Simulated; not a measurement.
# F2Se2Ce2, LDA +U: a self-consistent calculation at fixed positions

Program: an electronic-structure code (development build), plane waves with its own PAW datasets. The cell is a known structure type with other elements put in, at an estimated volume. It was generated, and needn't be a real material.

## Input

Lengths are in Å, energies in eV and positions fractional. Keys for the starting density, mixing and convergence are left out.

```yaml
crystal:
  lattice:
    - [3.923595, 0.0, 0.0]
    - [0.0, 3.923595, 0.0]
    - [0.0, 0.0, 7.136228]
  atoms:
    - { symbol: F, position: [0.75, 0.25, 0.0] }
    - { symbol: F, position: [0.25, 0.75, 0.0] }
    - { symbol: Se, position: [0.25, 0.25, 0.6449] }
    - { symbol: Se, position: [0.75, 0.75, 0.3551] }
    - { symbol: Ce, position: [0.25, 0.25, 0.22864] }
    - { symbol: Ce, position: [0.75, 0.75, 0.77136] }
kpoints:
  mp_grid: { grid: [5, 5, 3], shift: [0.0, 0.0, 0.0] }
magnetization:
  spin_polarized: false
scf:
  occupations: { method: fermi_dirac }
hamiltonian:
  pseudopotentials: { kind: paw }
  xc: lda
  hubbard: { projectors: atomic, sites: [{ species: Ce, l: f, u_eff: 5.83 }] }
basis:
  ecutwfc: 420
```

## Result

- Free energy: -25155.2789 eV per cell, -4192.5465 eV per atom (its zero depends on the PAW datasets)
- Energy extrapolated to zero smearing: -25155.1497 eV per cell
- Valence electrons: 70
- k-points at the start of the run: 38 (the crystal's symmetry wasn't imposed)
- Spin: not polarised

Electrons near each atom are the smooth valence density's integral over a sphere (radii in Å: F 0.96, Se 1.40, Ce 1.40). The spheres may overlap, only waves up to 11 Å⁻¹ are summed, and the values aren't ionic charges.

| Atom | Electrons |
|---|---|
| F 1 | 6.70 |
| F 2 | 6.70 |
| Se 3 | 15.25 |
| Se 4 | 15.25 |
| Ce 5 | 9.26 |
| Ce 6 | 9.26 |

Eigenvalues of the Hubbard occupation matrices (for one spin):

- Ce 5 4f: 0.01 0.01 0.01 0.02 0.02 0.02 0.49
- Ce 6 4f: 0.01 0.01 0.01 0.02 0.02 0.02 0.49

Long-wave Fourier components of the smooth valence density, as its integral over the cell times exp(-iG·r), in electrons:

| h k l | d, Å | Re | Im |
|---|---|---|---|
| 0 0 1 | 7.136 | -2.23 | 0.00 |
| 0 0 2 | 3.568 | -5.66 | 0.00 |
| 0 1 1 | 3.438 | 7.72 | 0.00 |
| 0 1 -1 | 3.438 | -7.72 | 0.00 |
| 1 0 1 | 3.438 | 7.72 | 0.00 |
| 1 0 -1 | 3.438 | -7.74 | 0.00 |
| 1 1 0 | 2.774 | -18.2 | 0.00 |
| 1 -1 0 | 2.774 | 18.2 | 0.00 |
| 0 1 2 | 2.640 | -21.3 | 0.00 |
| 0 1 -2 | 2.640 | 21.3 | 0.00 |
| 1 0 2 | 2.640 | -21.3 | 0.00 |
| 1 0 -2 | 2.640 | 21.3 | 0.00 |
| 1 1 1 | 2.586 | 21.1 | 0.00 |
| 1 1 -1 | 2.586 | 21.1 | 0.00 |

This state isn't known to be the ground state.
